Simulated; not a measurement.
# La2Lu2S6, PBE: a self-consistent calculation at fixed positions

Program: an electronic-structure code (development build), plane waves with its own PAW datasets. The cell is a known structure type with other elements put in, then strained and with its atoms displaced. It was generated, and needn't be a real material.

## Input

Lengths are in Å, energies in eV and positions fractional. Keys for the starting density, mixing and convergence are left out.

```yaml
crystal:
  lattice:
    - [3.908692, 0.02077, 0.120671]
    - [1.920546, -6.094605, 0.024947]
    - [-0.297804, -0.053666, -9.196929]
  atoms:
    - { symbol: La, position: [0.735334, 0.50922, 0.750979] }
    - { symbol: La, position: [0.250549, 0.499918, 0.243052] }
    - { symbol: Lu, position: [0.987274, 0.001031, 0.99718] }
    - { symbol: Lu, position: [0.988387, 0.005864, 0.499447] }
    - { symbol: S, position: [0.366505, 0.284657, 0.93473] }
    - { symbol: S, position: [0.634149, 0.717617, 0.436181] }
    - { symbol: S, position: [0.653684, 0.710489, 0.060032] }
    - { symbol: S, position: [0.350148, 0.29999, 0.557575] }
    - { symbol: S, position: [0.078898, 0.822817, 0.74601] }
    - { symbol: S, position: [0.93353, 0.16603, 0.253977] }
kpoints:
  mp_grid: { grid: [5, 3, 2], shift: [0.5, 0.5, 0.5] }
magnetization:
  spin_polarized: false
scf:
  occupations: { method: fermi_dirac }
  lower_state_search: "off"
hamiltonian:
  pseudopotentials: { kind: paw }
  xc: pbe
basis:
  ecutwfc: 420
```

## Result

- Free energy: -47398.0156 eV per cell, -4739.8016 eV per atom (its zero depends on the PAW datasets)
- Energy extrapolated to zero smearing: -47398.0150 eV per cell
- Valence electrons: 108
- k-points at the start of the run: 15
- Spin: not polarised

Electrons near each atom are the smooth valence density's integral over a sphere (radii in Å: La 1.40, Lu 1.40, S 1.32). The spheres may overlap, only waves up to 11 Å⁻¹ are summed, and the values aren't ionic charges.

| Atom | Electrons |
|---|---|
| La 1 | 8.25 |
| La 2 | 8.23 |
| Lu 3 | 22.96 |
| Lu 4 | 23.00 |
| S 5 | 5.45 |
| S 6 | 5.42 |
| S 7 | 5.46 |
| S 8 | 5.42 |
| S 9 | 5.58 |
| S 10 | 5.56 |

Long-wave Fourier components of the smooth valence density, as its integral over the cell times exp(-iG·r), in electrons:

| h k l | d, Å | Re | Im |
|---|---|---|---|
| 0 0 1 | 9.183 | 0.11 | 0.31 |
| 0 1 0 | 6.104 | 28.0 | -0.22 |
| 0 1 1 | 5.110 | -2.09 | 0.50 |
| 0 1 -1 | 5.058 | 1.60 | 0.73 |
| 0 0 2 | 4.591 | 31.5 | 0.82 |
| 1 0 0 | 3.728 | 35.0 | 2.73 |
| 1 1 0 | 3.706 | 35.3 | 2.33 |
| 0 1 2 | 3.689 | 43.4 | 0.26 |
| 0 1 -2 | 3.650 | 42.2 | -2.69 |
| 1 0 -1 | 3.534 | 3.04 | 0.81 |
| 1 1 -1 | 3.506 | -2.37 | 0.43 |
| 1 0 1 | 3.380 | -2.99 | 0.15 |
| 1 1 1 | 3.371 | 1.53 | 1.51 |
| 0 0 3 | 3.061 | -0.41 | 0.66 |

This state isn't known to be the ground state.
